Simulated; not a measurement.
# S4Li2, PBE: a self-consistent calculation at fixed positions

Program: an electronic-structure code (development build), plane waves with its own PAW datasets. The cell is a known structure type with other elements put in, then strained and with its atoms displaced. It was generated, and needn't be a real material.

## Input

Lengths are in Å, energies in eV and positions fractional. Keys for the starting density, mixing and convergence are left out.

```yaml
crystal:
  lattice:
    - [3.537026, -0.010405, -0.06162]
    - [-0.010405, 3.43006, -0.0014]
    - [-0.125902, -0.00286, 7.094735]
  atoms:
    - { symbol: S, position: [0.987301, 0.991234, 0.9986] }
    - { symbol: S, position: [0.482223, 0.511747, 0.00362] }
    - { symbol: S, position: [0.502416, 0.009136, 0.638179] }
    - { symbol: S, position: [0.002434, 0.502988, 0.366005] }
    - { symbol: Li, position: [0.478052, 0.987153, 0.273939] }
    - { symbol: Li, position: [0.015759, 0.485003, 0.730745] }
kpoints:
  mp_grid: { grid: [5, 5, 3], shift: [0.0, 0.5, 0.5] }
magnetization:
  spin_polarized: false
scf:
  occupations: { method: fermi_dirac }
  lower_state_search: "off"
hamiltonian:
  pseudopotentials: { kind: paw }
  xc: pbe
basis:
  ecutwfc: 420
```

## Result

- Free energy: -4017.5831 eV per cell, -669.5972 eV per atom (its zero depends on the PAW datasets)
- Energy extrapolated to zero smearing: -4017.4991 eV per cell
- Valence electrons: 30
- k-points at the start of the run: 38
- Spin: not polarised

Electrons near each atom are the smooth valence density's integral over a sphere (radii in Å: S 1.32, Li 1.40). The spheres may overlap, only waves up to 11 Å⁻¹ are summed, and the values aren't ionic charges.

| Atom | Electrons |
|---|---|
| S 1 | 5.28 |
| S 2 | 5.29 |
| S 3 | 5.07 |
| S 4 | 5.07 |
| Li 5 | 3.03 |
| Li 6 | 3.05 |

Long-wave Fourier components of the smooth valence density, as its integral over the cell times exp(-iG·r), in electrons:

| h k l | d, Å | Re | Im |
|---|---|---|---|
| 0 0 1 | 7.091 | 2.67 | 0.03 |
| 0 0 2 | 3.546 | 1.54 | 0.05 |
| 1 0 0 | 3.535 | 0.02 | -0.60 |
| 0 1 0 | 3.430 | -0.01 | 0.24 |
| 1 0 -1 | 3.209 | 0.15 | 0.42 |
| 1 0 1 | 3.120 | -0.13 | -0.38 |
| 0 1 -1 | 3.089 | -0.50 | -0.06 |
| 0 1 1 | 3.087 | 0.51 | 0.85 |
| 1 0 -2 | 2.549 | -0.02 | -2.47 |
| 1 -1 0 | 2.469 | -3.13 | 0.53 |
| 0 1 -2 | 2.466 | 0.15 | 2.59 |
| 0 1 2 | 2.464 | -0.26 | -2.08 |
| 1 0 2 | 2.461 | 0.14 | 2.91 |
| 1 1 0 | 2.454 | -3.08 | 0.11 |

This state isn't known to be the ground state.
